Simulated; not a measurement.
# Er10Sb6, PBE: a self-consistent calculation at fixed positions

Program: an electronic-structure code (development build), plane waves with its own PAW datasets. The cell is a known structure type with other elements put in, then strained and with its atoms displaced. It was generated, and needn't be a real material.

## Input

Lengths are in Å, energies in eV and positions fractional. Keys for the starting density, mixing and convergence are left out.

```yaml
crystal:
  lattice:
    - [4.353868, 7.273397, -0.309993]
    - [-4.373649, 7.284817, -0.196418]
    - [-0.085147, -0.219195, 6.283612]
  atoms:
    - { symbol: Er, position: [0.335799, 0.322626, 0.993417] }
    - { symbol: Er, position: [0.675749, 0.659624, 0.494526] }
    - { symbol: Er, position: [0.661941, 0.663361, 0.009217] }
    - { symbol: Er, position: [0.338143, 0.331775, 0.49323] }
    - { symbol: Sb, position: [0.590206, 0.387025, 0.2425] }
    - { symbol: Sb, position: [0.600581, 0.005444, 0.750423] }
    - { symbol: Sb, position: [0.994671, 0.618821, 0.251679] }
    - { symbol: Sb, position: [0.385105, 0.613144, 0.738798] }
    - { symbol: Sb, position: [0.380145, 0.015274, 0.254267] }
    - { symbol: Sb, position: [0.993664, 0.397136, 0.759568] }
    - { symbol: Er, position: [0.226863, 0.763479, 0.241538] }
    - { symbol: Er, position: [0.235075, 0.003966, 0.739614] }
    - { symbol: Er, position: [0.00728, 0.239126, 0.251428] }
    - { symbol: Er, position: [0.759797, 0.242357, 0.750809] }
    - { symbol: Er, position: [0.759219, 0.999576, 0.252153] }
    - { symbol: Er, position: [0.003167, 0.759453, 0.742549] }
kpoints:
  mp_grid: { grid: [3, 3, 3], shift: [0.5, 0.5, 0.0] }
magnetization:
  spin_polarized: false
scf:
  occupations: { method: fermi_dirac }
  lower_state_search: "off"
hamiltonian:
  pseudopotentials: { kind: paw }
  xc: pbe
basis:
  ecutwfc: 420
```

## Result

- Free energy: -159780.6802 eV per cell, -9986.2925 eV per atom (its zero depends on the PAW datasets)
- Energy extrapolated to zero smearing: -159777.9746 eV per cell
- Valence electrons: 310
- k-points at the start of the run: 14
- Spin: not polarised

Electrons near each atom are the smooth valence density's integral over a sphere (radii in Å: Er 1.40, Sb 1.40). The spheres may overlap, only waves up to 11 Å⁻¹ are summed, and the values aren't ionic charges.

| Atom | Electrons |
|---|---|
| Er 1 | 20.22 |
| Er 2 | 20.15 |
| Er 3 | 20.16 |
| Er 4 | 20.21 |
| Sb 5 | 13.41 |
| Sb 6 | 13.38 |
| Sb 7 | 13.42 |
| Sb 8 | 13.40 |
| Sb 9 | 13.41 |
| Sb 10 | 13.40 |
| Er 11 | 20.08 |
| Er 12 | 20.06 |
| Er 13 | 20.06 |
| Er 14 | 20.07 |
| Er 15 | 20.08 |
| Er 16 | 20.06 |

Long-wave Fourier components of the smooth valence density, as its integral over the cell times exp(-iG·r), in electrons:

| h k l | d, Å | Re | Im |
|---|---|---|---|
| 0 1 0 | 7.494 | -8.81 | -2.64 |
| 1 0 0 | 7.467 | -8.46 | -2.36 |
| 1 1 0 | 7.266 | -10.5 | 2.70 |
| 0 0 1 | 6.271 | -1.49 | -1.91 |
| 1 0 -1 | 4.947 | -1.26 | 0.13 |
| 1 1 -1 | 4.920 | -1.95 | -3.27 |
| 0 1 -1 | 4.840 | -1.58 | -0.87 |
| 0 1 1 | 4.779 | 0.27 | -2.11 |
| 1 0 1 | 4.669 | -1.14 | 0.45 |
| 1 1 1 | 4.592 | 2.39 | 0.92 |
| 1 -1 0 | 4.363 | 11.9 | -9.25 |
| 1 2 0 | 4.242 | 7.37 | 4.31 |
| 2 1 0 | 4.228 | 10.3 | -3.76 |
| 0 2 0 | 3.747 | -38.0 | -5.38 |

This state isn't known to be the ground state.
